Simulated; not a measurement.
# Ga2C6N6, r2SCAN: a self-consistent calculation at fixed positions

Program: an electronic-structure code (development build), plane waves with its own PAW datasets. The cell is a known structure type with other elements put in, at an estimated volume. It was generated, and needn't be a real material.

## Input

Lengths are in Å, energies in eV and positions fractional. Keys for the starting density, mixing and convergence are left out.

```yaml
crystal:
  lattice:
    - [4.518124, 3.39228, 0.0]
    - [4.518124, -3.39228, 0.0]
    - [1.703583, 0.0, -8.603727]
  atoms:
    - { symbol: Ga, position: [0.2904, 0.2904, 0.7384] }
    - { symbol: Ga, position: [0.7096, 0.7096, 0.2616] }
    - { symbol: C, position: [0.439, 0.019, 0.638] }
    - { symbol: C, position: [0.981, 0.561, 0.362] }
    - { symbol: "N", position: [0.379, 0.987, 0.051] }
    - { symbol: "N", position: [0.013, 0.621, 0.949] }
    - { symbol: C, position: [0.99, 0.236, 0.745] }
    - { symbol: C, position: [0.764, 0.01, 0.255] }
    - { symbol: "N", position: [0.795, 0.221, 0.755] }
    - { symbol: "N", position: [0.779, 0.205, 0.245] }
    - { symbol: "N", position: [0.515, 0.861, 0.557] }
    - { symbol: "N", position: [0.139, 0.485, 0.443] }
    - { symbol: C, position: [0.348, 0.078, 0.93] }
    - { symbol: C, position: [0.922, 0.652, 0.07] }
kpoints:
  mp_grid: { grid: [4, 4, 2], shift: [0.0, 0.0, 0.5] }
magnetization:
  spin_polarized: false
scf:
  occupations: { method: methfessel_paxton, width: 0.017 }
  lower_state_search: "off"
hamiltonian:
  pseudopotentials: { kind: paw }
  xc: r2scan
basis:
  ecutwfc: 500
```

## Result

- Free energy: -11386.4099 eV per cell, -813.3150 eV per atom (its zero depends on the PAW datasets)
- Energy extrapolated to zero smearing: -11386.4099 eV per cell
- Valence electrons: 80
- k-points at the start of the run: 10
- Spin: not polarised

Electrons near each atom are the smooth valence density's integral over a sphere (radii in Å: Ga 1.40, C 1.06, N 1.02). The spheres may overlap, only waves up to 11 Å⁻¹ are summed, and the values aren't ionic charges.

| Atom | Electrons |
|---|---|
| Ga 1 | 12.75 |
| Ga 2 | 12.75 |
| C 3 | 4.70 |
| C 4 | 4.70 |
| N 5 | 5.35 |
| N 6 | 5.35 |
| C 7 | 4.95 |
| C 8 | 4.95 |
| N 9 | 5.37 |
| N 10 | 5.37 |
| N 11 | 5.23 |
| N 12 | 5.23 |
| C 13 | 4.83 |
| C 14 | 4.83 |

Long-wave Fourier components of the smooth valence density, as its integral over the cell times exp(-iG·r), in electrons:

| h k l | d, Å | Re | Im |
|---|---|---|---|
| 0 0 1 | 8.604 | 0.42 | 0.00 |
| 0 1 0 | 5.388 | 1.17 | -3.88 |
| 1 0 0 | 5.388 | 1.17 | 3.88 |
| 0 1 1 | 4.830 | 28.2 | 4.30 |
| 1 0 1 | 4.830 | 28.2 | -4.30 |
| 1 1 0 | 4.432 | -32.3 | 0.00 |
| 0 1 -1 | 4.341 | -20.3 | -2.62 |
| 1 0 -1 | 4.341 | -20.3 | 2.62 |
| 0 0 2 | 4.302 | -19.0 | 0.00 |
| 1 1 1 | 4.294 | 0.06 | 0.00 |
| 1 1 -1 | 3.661 | 1.66 | 0.00 |
| 0 1 2 | 3.574 | -0.41 | 5.12 |
| 1 0 2 | 3.574 | -0.41 | -5.12 |
| 1 1 2 | 3.439 | -6.72 | 0.00 |

This state isn't known to be the ground state.
